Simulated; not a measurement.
# Si2Ir2Y, PBE: a self-consistent calculation at fixed positions

Program: an electronic-structure code (development build), plane waves with its own PAW datasets. The cell is disordered. It was generated, and needn't be a real material.

## Input

Lengths are in Å, energies in eV and positions fractional. Keys for the starting density, mixing and convergence are left out.

```yaml
crystal:
  lattice:
    - [4.061154, -0.03502, 0.110798]
    - [-0.096396, 4.701454, 0.600152]
    - [-0.100119, 0.08813, 4.365777]
  atoms:
    - { symbol: Si, position: [0.930614, 0.675797, 0.009326] }
    - { symbol: Si, position: [0.464662, 0.890557, 0.681099] }
    - { symbol: Ir, position: [0.915636, 0.173508, 0.851586] }
    - { symbol: Ir, position: [0.932022, 0.658676, 0.511652] }
    - { symbol: "Y", position: [0.420209, 0.34614, 0.244524] }
kpoints:
  mp_grid: { grid: [5, 4, 4], shift: [0.5, 0.5, 0.0] }
magnetization:
  spin_polarized: false
scf:
  occupations: { method: fermi_dirac }
  lower_state_search: "off"
hamiltonian:
  pseudopotentials: { kind: paw }
  xc: pbe
basis:
  ecutwfc: 420
```

## Result

- Free energy: -28991.6362 eV per cell, -5798.3272 eV per atom (its zero depends on the PAW datasets)
- Energy extrapolated to zero smearing: -28991.5964 eV per cell
- Valence electrons: 53
- k-points at the start of the run: 40
- Spin: not polarised

Electrons near each atom are the smooth valence density's integral over a sphere (radii in Å: Si 1.40, Ir 1.40, Y 1.40). The spheres may overlap, only waves up to 11 Å⁻¹ are summed, and the values aren't ionic charges.

| Atom | Electrons |
|---|---|
| Si 1 | 4.64 |
| Si 2 | 3.73 |
| Ir 3 | 16.23 |
| Ir 4 | 16.57 |
| Y 5 | 9.18 |

Long-wave Fourier components of the smooth valence density, as its integral over the cell times exp(-iG·r), in electrons:

| h k l | d, Å | Re | Im |
|---|---|---|---|
| 0 1 0 | 4.687 | -4.77 | -3.46 |
| 0 0 1 | 4.320 | -3.71 | 5.76 |
| 1 0 0 | 4.061 | 16.0 | 8.64 |
| 0 1 1 | 3.439 | 9.46 | -6.27 |
| 1 -1 0 | 3.110 | 1.75 | -3.04 |
| 1 1 0 | 3.030 | -0.98 | 5.21 |
| 1 0 1 | 2.971 | -9.20 | 10.4 |
| 0 1 -1 | 2.967 | 5.48 | -20.0 |
| 1 0 -1 | 2.947 | 3.89 | -11.6 |
| 1 -1 -1 | 2.641 | 10.0 | 17.8 |
| 1 1 1 | 2.608 | 19.3 | -1.97 |
| 1 -1 1 | 2.421 | -6.40 | 7.41 |
| 1 1 -1 | 2.371 | 3.03 | -9.91 |
| 0 2 0 | 2.344 | -8.73 | -9.27 |

This state isn't known to be the ground state.
